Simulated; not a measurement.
# GeCa, LDA: a self-consistent calculation at fixed positions

Program: an electronic-structure code (development build), plane waves with its own PAW datasets. The system is an isolated atom, molecule or cluster in a periodic box.

## Input

Lengths are in Å, energies in eV and positions fractional. Keys for the starting density, mixing and convergence are left out.

```yaml
crystal:
  lattice:
    - [13.610694, 0.0, 0.0]
    - [0.0, 9.975353, 0.0]
    - [0.0, 0.0, 11.546268]
  atoms:
    - { symbol: Ge, position: [0.485183, 0.410025, 0.381928] }
    - { symbol: Ca, position: [0.23632, 0.307652, 0.387258] }
kpoints:
  mp_grid: { grid: [1, 1, 1], shift: [0.0, 0.0, 0.0] }
magnetization:
  spin_polarized: false
scf:
  occupations: { method: cold, width: 0.2543 }
  lower_state_search: "off"
hamiltonian:
  pseudopotentials: { kind: paw }
  xc: lda
basis:
  ecutwfc: 420
```

## Result

- Free energy: -5982.4915 eV per cell, -2991.2458 eV per atom (its zero depends on the PAW datasets)
- Energy extrapolated to zero smearing: -5982.4132 eV per cell
- Valence electrons: 24
- k-points at the start of the run: 1
- Spin: not polarised

Electrons near each atom are the smooth valence density's integral over a sphere (radii in Å: Ge 1.40, Ca 1.40). The spheres may overlap, only waves up to 11 Å⁻¹ are summed, and the values aren't ionic charges.

| Atom | Electrons |
|---|---|
| Ge 1 | 12.38 |
| Ca 2 | 8.25 |

Long-wave Fourier components of the smooth valence density, as its integral over the cell times exp(-iG·r), in electrons:

| h k l | d, Å | Re | Im |
|---|---|---|---|
| 1 0 0 | 13.611 | -13.1 | -10.6 |
| 0 0 1 | 11.546 | -17.1 | -15.3 |
| 0 1 0 | 9.975 | -14.7 | -15.7 |
| 1 0 1 | 8.805 | 2.67 | 16.2 |
| 1 0 -1 | 8.805 | 15.9 | -0.90 |
| 1 1 0 | 8.046 | 2.11 | 10.6 |
| 1 -1 0 | 8.046 | 19.6 | -2.24 |
| 0 1 1 | 7.548 | 0.50 | 20.7 |
| 0 1 -1 | 7.548 | 20.4 | 1.81 |
| 2 0 0 | 6.805 | 4.43 | 1.17 |
| 1 1 1 | 6.601 | 5.42 | -9.20 |
| 1 1 -1 | 6.601 | -8.23 | -5.92 |
| 1 -1 1 | 6.601 | -15.7 | -11.0 |
| 1 -1 -1 | 6.601 | -12.5 | 14.1 |

This state isn't known to be the ground state.
